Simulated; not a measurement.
# Ge2Zn6, PBE: a self-consistent calculation at fixed positions

Program: an electronic-structure code (development build), plane waves with its own PAW datasets. The cell is a known structure type with other elements put in, then strained and with its atoms displaced. It was generated, and needn't be a real material.

## Input

Lengths are in Å, energies in eV and positions fractional. Keys for the starting density, mixing and convergence are left out.

```yaml
crystal:
  lattice:
    - [0.060598, 3.754323, -0.078864]
    - [3.784354, 0.060598, 0.042437]
    - [1.834927, 2.07016, -7.582344]
  atoms:
    - { symbol: Ge, position: [0.161291, 0.076765, 0.770999] }
    - { symbol: Ge, position: [0.849322, 0.914528, 0.220588] }
    - { symbol: Zn, position: [0.504754, 0.029638, 0.996568] }
    - { symbol: Zn, position: [0.986603, 0.520438, 0.995101] }
    - { symbol: Zn, position: [0.755064, 0.224578, 0.492055] }
    - { symbol: Zn, position: [0.225281, 0.739724, 0.49546] }
    - { symbol: Zn, position: [0.651826, 0.618831, 0.75068] }
    - { symbol: Zn, position: [0.375229, 0.360719, 0.234638] }
kpoints:
  mp_grid: { grid: [5, 5, 3], shift: [0.5, 0.5, 0.5] }
magnetization:
  spin_polarized: false
scf:
  occupations: { method: fermi_dirac }
  lower_state_search: "off"
hamiltonian:
  pseudopotentials: { kind: paw }
  xc: pbe
basis:
  ecutwfc: 420
```

## Result

- Free energy: -28501.4107 eV per cell, -3562.6763 eV per atom (its zero depends on the PAW datasets)
- Energy extrapolated to zero smearing: -28501.3803 eV per cell
- Valence electrons: 100
- k-points at the start of the run: 38
- Spin: not polarised

Electrons near each atom are the smooth valence density's integral over a sphere (radii in Å: Ge 1.40, Zn 1.40). The spheres may overlap, only waves up to 11 Å⁻¹ are summed, and the values aren't ionic charges.

| Atom | Electrons |
|---|---|
| Ge 1 | 13.26 |
| Ge 2 | 13.27 |
| Zn 3 | 11.83 |
| Zn 4 | 11.83 |
| Zn 5 | 11.49 |
| Zn 6 | 11.45 |
| Zn 7 | 11.62 |
| Zn 8 | 11.64 |

Long-wave Fourier components of the smooth valence density, as its integral over the cell times exp(-iG·r), in electrons:

| h k l | d, Å | Re | Im |
|---|---|---|---|
| 0 0 1 | 7.558 | 5.22 | -0.13 |
| 0 0 2 | 3.779 | -1.71 | -0.36 |
| 0 1 0 | 3.690 | 6.76 | -0.75 |
| 1 0 1 | 3.677 | 3.09 | 1.44 |
| 0 1 1 | 3.649 | -1.92 | -1.63 |
| 1 0 0 | 3.604 | 1.68 | 1.78 |
| 1 0 2 | 3.072 | 5.50 | 1.27 |
| 0 1 -1 | 3.060 | 4.32 | -0.25 |
| 0 1 2 | 2.991 | -1.82 | 0.14 |
| 1 0 -1 | 2.948 | -3.71 | 0.07 |
| 1 1 1 | 2.708 | 2.58 | -0.94 |
| 1 -1 0 | 2.620 | 0.56 | -5.38 |
| 1 1 2 | 2.561 | 6.90 | 5.44 |
| 1 1 0 | 2.538 | -0.34 | 4.64 |

This state isn't known to be the ground state.
